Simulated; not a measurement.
# NiO2H2, PBEsol with spin-orbit coupling: a self-consistent calculation at fixed positions

Program: an electronic-structure code (development build), plane waves with its own PAW datasets. The cell matches entry 1548811 of the Crystallography Open Database, at 1.010 times its volume per atom.

## Input

Lengths are in Å, energies in eV and positions fractional. Keys for the starting density, mixing and convergence are left out.

```yaml
crystal:
  lattice:
    - [3.137231, 0.0, 0.0]
    - [-1.568615, 2.716923, 0.0]
    - [0.0, 0.0, 4.621365]
  atoms:
    - { symbol: Ni, position: [0.0, 0.0, 0.0], spin: 2, spin_axis: [0.01088, 0.989, -0.14751] }
    - { symbol: O, position: [0.3333, 0.6667, 0.2153] }
    - { symbol: O, position: [0.6667, 0.3333, 0.7847] }
    - { symbol: H, position: [0.3333, 0.6667, 0.4537] }
    - { symbol: H, position: [0.6667, 0.3333, 0.5463] }
kpoints:
  mp_grid: { grid: [7, 7, 4], shift: [0.0, 0.0, 0.5] }
magnetization:
  noncollinear: true
  spin_orbit: true
scf:
  occupations: { method: gaussian, width: 0.08 }
hamiltonian:
  pseudopotentials: { kind: paw_fr }
  xc: pbesol
basis:
  ecutwfc: 420
```

## Result

- Free energy: -6956.8737 eV per cell, -1391.3747 eV per atom (its zero depends on the PAW datasets)
- Energy extrapolated to zero smearing: -6956.8737 eV per cell
- Valence electrons: 32
- k-points at the start of the run: 98
- Spin: spinor wavefunctions
- Total spin moment of the cell: about (0.0, 2.0, -0.3) μB

Electrons near each atom are the smooth valence density's integral over a sphere (radii in Å: Ni 1.38, O 0.95, H 0.66). The spheres may overlap, only waves up to 11 Å⁻¹ are summed, and the values aren't ionic charges. The spin moments are the program's own, under a smooth weight round each atom that overlaps its neighbours', so an atom can show some of a neighbour's spin and they needn't add up to the total.

| Atom | Electrons | Spin moment (x, y, z), μB |
|---|---|---|
| Ni 1 | 17.74 | 0.02, 1.55, -0.23 |
| O 2 | 5.72 | 0.00, 0.29, -0.04 |
| O 3 | 5.72 | 0.00, 0.29, -0.04 |
| H 4 | 0.77 | 0.00, 0.11, -0.02 |
| H 5 | 0.77 | 0.00, 0.11, -0.02 |

Long-wave Fourier components of the smooth valence density, as its integral over the cell times exp(-iG·r), in electrons:

| h k l | d, Å | Re | Im |
|---|---|---|---|
| 0 0 1 | 4.621 | 16.6 | 0.00 |
| 0 1 0 | 2.717 | 8.27 | 0.00 |
| 1 0 0 | 2.717 | 8.27 | 0.00 |
| 1 -1 0 | 2.717 | 8.26 | 0.00 |
| 0 1 1 | 2.342 | 17.7 | 0.00 |
| 0 1 -1 | 2.342 | 5.03 | 0.00 |
| 1 0 1 | 2.342 | 5.03 | 0.00 |
| 1 0 -1 | 2.342 | 17.7 | 0.00 |
| 1 -1 1 | 2.342 | 17.7 | 0.00 |
| 1 -1 -1 | 2.342 | 5.04 | 0.00 |
| 0 0 2 | 2.311 | 5.67 | 0.00 |
| 0 1 2 | 1.760 | 12.9 | 0.00 |
| 0 1 -2 | 1.760 | 9.90 | 0.00 |
| 1 0 2 | 1.760 | 9.90 | 0.00 |

This state isn't known to be the ground state.
